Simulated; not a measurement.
# Se6Ga6, LDA: a self-consistent calculation at fixed positions

Program: an electronic-structure code (development build), plane waves with its own PAW datasets. The cell is a known structure type with other elements put in, at an estimated volume. It was generated, and needn't be a real material.

## Input

Lengths are in Å, energies in eV and positions fractional. Keys for the starting density, mixing and convergence are left out.

```yaml
crystal:
  lattice:
    - [0.0, 3.815342, 0.0]
    - [8.143513, -1.907671, 0.0]
    - [-2.440574, 0.0, -9.47732]
  atoms:
    - { symbol: Se, position: [0.45971, 0.91942, 0.17264] }
    - { symbol: Se, position: [0.54029, 0.08058, 0.82736] }
    - { symbol: Se, position: [0.15659, 0.31318, 0.55126] }
    - { symbol: Se, position: [0.84341, 0.68682, 0.44874] }
    - { symbol: Ga, position: [0.75885, 0.5177, 0.1994] }
    - { symbol: Ga, position: [0.24115, 0.4823, 0.8006] }
    - { symbol: Ga, position: [0.43676, 0.87352, 0.4173] }
    - { symbol: Ga, position: [0.56324, 0.12648, 0.5827] }
    - { symbol: Se, position: [0.15828, 0.31656, 0.17774] }
    - { symbol: Se, position: [0.84172, 0.68344, 0.82226] }
    - { symbol: Ga, position: [0.86261, 0.72522, 0.0809] }
    - { symbol: Ga, position: [0.13739, 0.27478, 0.9191] }
kpoints:
  mp_grid: { grid: [5, 3, 2], shift: [0.5, 0.5, 0.0] }
magnetization:
  spin_polarized: false
scf:
  occupations: { method: fermi_dirac }
  lower_state_search: "off"
hamiltonian:
  pseudopotentials: { kind: paw }
  xc: lda
basis:
  ecutwfc: 420
```

## Result

- Free energy: -54547.5002 eV per cell, -4545.6250 eV per atom (its zero depends on the PAW datasets)
- Energy extrapolated to zero smearing: -54547.5001 eV per cell
- Valence electrons: 174
- k-points at the start of the run: 16
- Spin: not polarised

Electrons near each atom are the smooth valence density's integral over a sphere (radii in Å: Se 1.40, Ga 1.40). The spheres may overlap, only waves up to 11 Å⁻¹ are summed, and the values aren't ionic charges.

| Atom | Electrons |
|---|---|
| Se 1 | 15.03 |
| Se 2 | 15.03 |
| Se 3 | 15.00 |
| Se 4 | 15.00 |
| Ga 5 | 12.23 |
| Ga 6 | 12.23 |
| Ga 7 | 12.19 |
| Ga 8 | 12.19 |
| Se 9 | 15.04 |
| Se 10 | 15.04 |
| Ga 11 | 12.20 |
| Ga 12 | 12.20 |

Long-wave Fourier components of the smooth valence density, as its integral over the cell times exp(-iG·r), in electrons:

| h k l | d, Å | Re | Im |
|---|---|---|---|
| 0 0 1 | 9.477 | 6.57 | 0.00 |
| 0 1 0 | 7.886 | -8.43 | 0.00 |
| 0 1 -1 | 6.978 | -27.0 | 0.00 |
| 0 1 1 | 5.432 | 11.3 | 0.00 |
| 0 0 2 | 4.739 | -5.21 | 0.00 |
| 0 1 -2 | 4.600 | 25.4 | 0.00 |
| 0 2 -1 | 4.013 | -27.7 | 0.00 |
| 0 2 0 | 3.943 | -21.0 | 0.00 |
| 1 0 0 | 3.708 | -1.16 | 0.00 |
| 1 -1 0 | 3.708 | -1.16 | 0.00 |
| 0 1 2 | 3.677 | -7.42 | 0.00 |
| 1 0 -1 | 3.524 | 4.43 | 0.00 |
| 1 -1 1 | 3.524 | 4.43 | 0.00 |
| 0 2 -2 | 3.489 | -51.8 | 0.00 |

This state isn't known to be the ground state.
